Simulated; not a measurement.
# Al2Lu, a composed functional: a self-consistent calculation at fixed positions

Program: an electronic-structure code (development build), plane waves with its own PAW datasets. The cell is a known structure type with other elements put in, at an estimated volume. It was generated, and needn't be a real material.

## Input

Lengths are in Å, energies in eV and positions fractional. Keys for the starting density, mixing and convergence are left out.

```yaml
crystal:
  lattice:
    - [4.175611, 0.0, 0.0]
    - [-2.087806, 3.616186, 0.0]
    - [0.0, 0.0, 3.96055]
  atoms:
    - { symbol: Al, position: [0.3333, 0.6667, 0.5] }
    - { symbol: Al, position: [0.6666, 0.3333, 0.5] }
    - { symbol: Lu, position: [0.0, 0.0, 0.0] }
kpoints:
  mp_grid: { grid: [3, 3, 3], shift: [0, 0, 0] }
magnetization:
  spin_polarized: false
scf:
  occupations: { method: fermi_dirac }
hamiltonian:
  pseudopotentials: { kind: paw }
  xc:
    exchange: hjs_pbesol
    correlation: pbesol
    exx: { coeff: 0.168, omega: 0.194 }
basis:
  ecutwfc: 420
```

## Result

The hybrid ran on the mesh above. Its free energy and density were then corrected to a 5×5×5 mesh, by adding the change that a PBEsol run showed between the two meshes.

- Free energy: -15688.1370 eV per cell, -5229.3790 eV per atom (its zero depends on the PAW datasets)
- Valence electrons: 31
- k-points at the start of the run: 8
- Spin: not polarised

Electrons near each atom are the smooth valence density's integral over a sphere (radii in Å: Al 1.40, Lu 1.40). The spheres may overlap, only waves up to 11 Å⁻¹ are summed, and the values aren't ionic charges.

| Atom | Electrons |
|---|---|
| Al 1 | 2.42 |
| Al 2 | 2.42 |
| Lu 3 | 22.85 |

Long-wave Fourier components of the smooth valence density, as its integral over the cell times exp(-iG·r), in electrons:

| h k l | d, Å | Re | Im |
|---|---|---|---|
| 0 0 1 | 3.961 | 17.3 | 0.00 |
| 0 1 0 | 3.616 | 17.9 | 0.00 |
| 1 0 0 | 3.616 | 17.9 | 0.00 |
| 1 -1 0 | 3.616 | 17.9 | 0.00 |
| 0 1 1 | 2.671 | 16.2 | 0.00 |
| 0 1 -1 | 2.671 | 16.2 | 0.00 |
| 1 0 1 | 2.671 | 16.2 | 0.00 |
| 1 0 -1 | 2.671 | 16.2 | 0.00 |
| 1 -1 1 | 2.671 | 16.2 | 0.00 |
| 1 -1 -1 | 2.671 | 16.2 | 0.00 |
| 1 -2 0 | 2.088 | 12.8 | 0.00 |
| 1 1 0 | 2.088 | 12.8 | 0.00 |
| 2 -1 0 | 2.088 | 12.8 | 0.00 |
| 0 0 2 | 1.980 | 12.3 | 0.00 |

This state isn't known to be the ground state.
